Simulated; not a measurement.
# GeBaRhH, a composed functional: a self-consistent calculation at fixed positions

Program: an electronic-structure code (development build), plane waves with its own PAW datasets. The cell is a known structure type with other elements put in, at an estimated volume. It was generated, and needn't be a real material.

## Input

Lengths are in Å, energies in eV and positions fractional. Keys for the starting density, mixing and convergence are left out.

```yaml
crystal:
  lattice:
    - [2.116242, 3.665439, 0.0]
    - [-2.116242, 3.665439, 0.0]
    - [0.0, 0.0, 5.067479]
  atoms:
    - { symbol: Ge, position: [0.3333, 0.3334, 0.4437] }
    - { symbol: Ba, position: [0.0, 0.0, 0.0] }
    - { symbol: Rh, position: [0.6667, 0.6666, 0.5432] }
    - { symbol: H, position: [0.6667, 0.6666, 0.873] }
kpoints:
  mp_grid: { grid: [3, 3, 2], shift: [0, 0, 0] }
magnetization:
  spin_polarized: false
scf:
  occupations: { method: fermi_dirac, width: 0.0257 }
hamiltonian:
  pseudopotentials: { kind: paw }
  xc:
    exchange: hjs_pbesol
    correlation: pbesol
    exx: { coeff: 0.203, omega: 0.168 }
basis:
  ecutwfc: 420
```

## Result

The hybrid ran on the mesh above. Its free energy and density were then corrected to a 5×5×4 mesh, by adding the change that a PBEsol run showed between the two meshes.

- Free energy: -16521.5486 eV per cell, -4130.3872 eV per atom (its zero depends on the PAW datasets)
- Valence electrons: 42
- k-points at the start of the run: 8
- Spin: not polarised

Electrons near each atom are the smooth valence density's integral over a sphere (radii in Å: Ge 1.40, Ba 1.40, Rh 1.40, H 0.66). The spheres may overlap, only waves up to 11 Å⁻¹ are summed, and the values aren't ionic charges.

| Atom | Electrons |
|---|---|
| Ge 1 | 13.04 |
| Ba 2 | 7.43 |
| Rh 3 | 16.43 |
| H 4 | 0.69 |

Long-wave Fourier components of the smooth valence density, as its integral over the cell times exp(-iG·r), in electrons:

| h k l | d, Å | Re | Im |
|---|---|---|---|
| 0 0 1 | 5.067 | -18.0 | 0.30 |
| 1 0 0 | 3.665 | -7.21 | 2.22 |
| 1 1 0 | 3.665 | -7.21 | -2.22 |
| 0 1 0 | 3.665 | -7.22 | 2.22 |
| 1 0 1 | 2.970 | 6.92 | -0.61 |
| 1 0 -1 | 2.970 | 18.5 | -0.60 |
| 1 1 1 | 2.970 | 18.5 | 0.60 |
| 1 1 -1 | 2.970 | 6.92 | 0.61 |
| 0 1 1 | 2.970 | 6.93 | -0.61 |
| 0 1 -1 | 2.970 | 18.5 | -0.60 |
| 0 0 2 | 2.534 | 16.6 | 1.56 |
| 2 1 0 | 2.116 | 16.5 | 0.00 |
| 1 -1 0 | 2.116 | 16.5 | 0.00 |
| 1 2 0 | 2.116 | 16.5 | 0.00 |

This state isn't known to be the ground state.
